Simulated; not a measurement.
# Sn3Y, a composed functional: a self-consistent calculation at fixed positions

Program: an electronic-structure code (development build), plane waves with its own PAW datasets. The cell is strained, with displaced atoms. It was generated, and needn't be a real material.

## Input

Lengths are in Å, energies in eV and positions fractional. Keys for the starting density, mixing and convergence are left out.

```yaml
crystal:
  lattice:
    - [4.776615, 0.04761, -0.030643]
    - [0.04761, 4.600606, 0.062031]
    - [-0.030643, 0.062031, 4.578005]
  atoms:
    - { symbol: Sn, position: [0.0267, 0.497943, 0.564627] }
    - { symbol: Sn, position: [0.458921, 0.038209, 0.472639] }
    - { symbol: Sn, position: [0.452419, 0.523252, 0.988807] }
    - { symbol: "Y", position: [0.992753, 0.013712, 0.971866] }
kpoints:
  mp_grid: { grid: [2, 2, 2], shift: [0, 0, 0] }
magnetization:
  spin_polarized: false
scf:
  occupations: { method: fermi_dirac }
hamiltonian:
  pseudopotentials: { kind: paw }
  xc:
    exchange: hjs_pbesol
    correlation: pbesol
    exx: { coeff: 0.277, omega: 0.265 }
basis:
  ecutwfc: 420
```

## Result

The hybrid ran on the mesh above. Its free energy and density were then corrected to a 4×4×4 mesh, by adding the change that a PBEsol run showed between the two meshes.

- Free energy: -21745.3522 eV per cell, -5436.3381 eV per atom (its zero depends on the PAW datasets)
- Valence electrons: 53
- k-points at the start of the run: 8
- Spin: not polarised

Electrons near each atom are the smooth valence density's integral over a sphere (radii in Å: Sn 1.40, Y 1.40). The spheres may overlap, only waves up to 11 Å⁻¹ are summed, and the values aren't ionic charges.

| Atom | Electrons |
|---|---|
| Sn 1 | 12.36 |
| Sn 2 | 12.26 |
| Sn 3 | 12.31 |
| Y 4 | 8.89 |

Long-wave Fourier components of the smooth valence density, as its integral over the cell times exp(-iG·r), in electrons:

| h k l | d, Å | Re | Im |
|---|---|---|---|
| 1 0 0 | 4.776 | -2.49 | -7.51 |
| 0 1 0 | 4.599 | -3.43 | -1.78 |
| 0 0 1 | 4.576 | -2.31 | 4.53 |
| 1 1 0 | 3.347 | -3.10 | 2.29 |
| 1 0 -1 | 3.327 | -2.72 | -4.20 |
| 0 1 1 | 3.289 | -3.73 | -1.56 |
| 1 0 1 | 3.282 | -2.07 | 6.51 |
| 1 -1 0 | 3.279 | -2.80 | 1.86 |
| 0 1 -1 | 3.201 | -3.15 | 7.32 |
| 1 1 1 | 2.715 | 25.3 | -0.31 |
| 1 -1 -1 | 2.702 | 25.6 | 6.49 |
| 1 1 -1 | 2.688 | 26.1 | 0.31 |
| 1 -1 1 | 2.630 | 22.0 | 5.33 |
| 2 0 0 | 2.388 | 20.9 | 5.03 |

This state isn't known to be the ground state.
